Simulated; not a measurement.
# EuMgB2O6, PBEsol +U: a self-consistent calculation at fixed positions

Program: an electronic-structure code (development build), plane waves with its own PAW datasets. The cell is a known structure type with other elements put in, at an estimated volume. It was generated, and needn't be a real material.

## Input

Lengths are in Å, energies in eV and positions fractional. Keys for the starting density, mixing and convergence are left out.

```yaml
crystal:
  lattice:
    - [2.45770716, 4.25687328, 0.0]
    - [-2.45770716, 4.25687328, 0.0]
    - [0.0, -2.83791485, 5.45998393]
  atoms:
    - { symbol: Eu, position: [0.0, 0.0, 0.0], spin: 7.0 }
    - { symbol: Mg, position: [0.5, 0.5, 0.5] }
    - { symbol: B, position: [0.24287, 0.24287, 0.72861] }
    - { symbol: B, position: [0.75713, 0.75713, 0.27139] }
    - { symbol: O, position: [0.49198, 0.96136, 0.73206] }
    - { symbol: O, position: [0.27872, 0.49198, 0.73206] }
    - { symbol: O, position: [0.96136, 0.27872, 0.73206] }
    - { symbol: O, position: [0.50802, 0.03864, 0.26794] }
    - { symbol: O, position: [0.72128, 0.50802, 0.26794] }
    - { symbol: O, position: [0.03864, 0.72128, 0.26794] }
kpoints:
  mp_grid: { grid: [5, 5, 4], shift: [0.0, 0.0, 0.0] }
magnetization:
  spin_polarized: true
scf:
  occupations: { method: gaussian, width: 0.0101 }
hamiltonian:
  pseudopotentials: { kind: paw }
  xc: pbesol
  hubbard:
    projectors: all-electron-ortho-atomic
    sites: [{ species: Eu, l: f, u_eff: 6.59 }]
    double_counting: amf
basis:
  ecutwfc: 420
```

## Result

- Free energy: -14262.0301 eV per cell, -1426.2030 eV per atom (its zero depends on the PAW datasets)
- Energy extrapolated to zero smearing: -14262.0300 eV per cell
- Valence electrons: 69
- k-points at the start of the run: 51
- Spin: collinear
- Total spin moment of the cell: about 1.0 μB

Electrons near each atom are the smooth valence density's integral over a sphere (radii in Å: Eu 1.40, Mg 1.40, B 1.15, O 0.95). The spheres may overlap, only waves up to 11 Å⁻¹ are summed, and the values aren't ionic charges. The spin moments are the program's own, from other spheres that don't overlap.

| Atom | Electrons | Spin moment, μB |
|---|---|---|
| Eu 1 | 14.47 | 0.02 |
| Mg 2 | 9.35 | 0.00 |
| B 3 | 6.24 | 0.00 |
| B 4 | 6.24 | 0.00 |
| O 5 | 5.88 | 0.10 |
| O 6 | 5.88 | 0.10 |
| O 7 | 5.88 | 0.10 |
| O 8 | 5.88 | 0.10 |
| O 9 | 5.88 | 0.10 |
| O 10 | 5.88 | 0.10 |

Eigenvalues of the Hubbard occupation matrices (spin up; spin down):

- Eu 1 4f: 0.00 0.02 0.02 0.03 1.00 1.00 1.00; 0.00 0.01 0.01 0.03 1.00 1.00 1.00

Long-wave Fourier components of the smooth valence density, as its integral over the cell times exp(-iG·r), in electrons:

| h k l | d, Å | Re | Im |
|---|---|---|---|
| 0 0 1 | 5.460 | 0.59 | 0.00 |
| 0 1 0 | 4.120 | 1.89 | 0.00 |
| 1 1 -1 | 4.120 | 1.89 | 0.00 |
| 1 0 0 | 4.120 | 1.88 | 0.00 |
| 0 1 -1 | 3.777 | 8.06 | 0.00 |
| 1 1 0 | 3.777 | 8.06 | 0.00 |
| 1 0 -1 | 3.777 | 8.06 | 0.00 |
| 0 1 1 | 2.951 | 25.9 | 0.00 |
| 1 1 -2 | 2.951 | 25.9 | 0.00 |
| 1 0 1 | 2.951 | 25.9 | 0.00 |
| 0 0 2 | 2.730 | -11.3 | 0.00 |
| 0 1 -2 | 2.596 | 5.10 | 0.00 |
| 1 1 1 | 2.596 | 5.10 | 0.00 |
| 1 0 -2 | 2.596 | 5.10 | 0.00 |

This state isn't known to be the ground state.
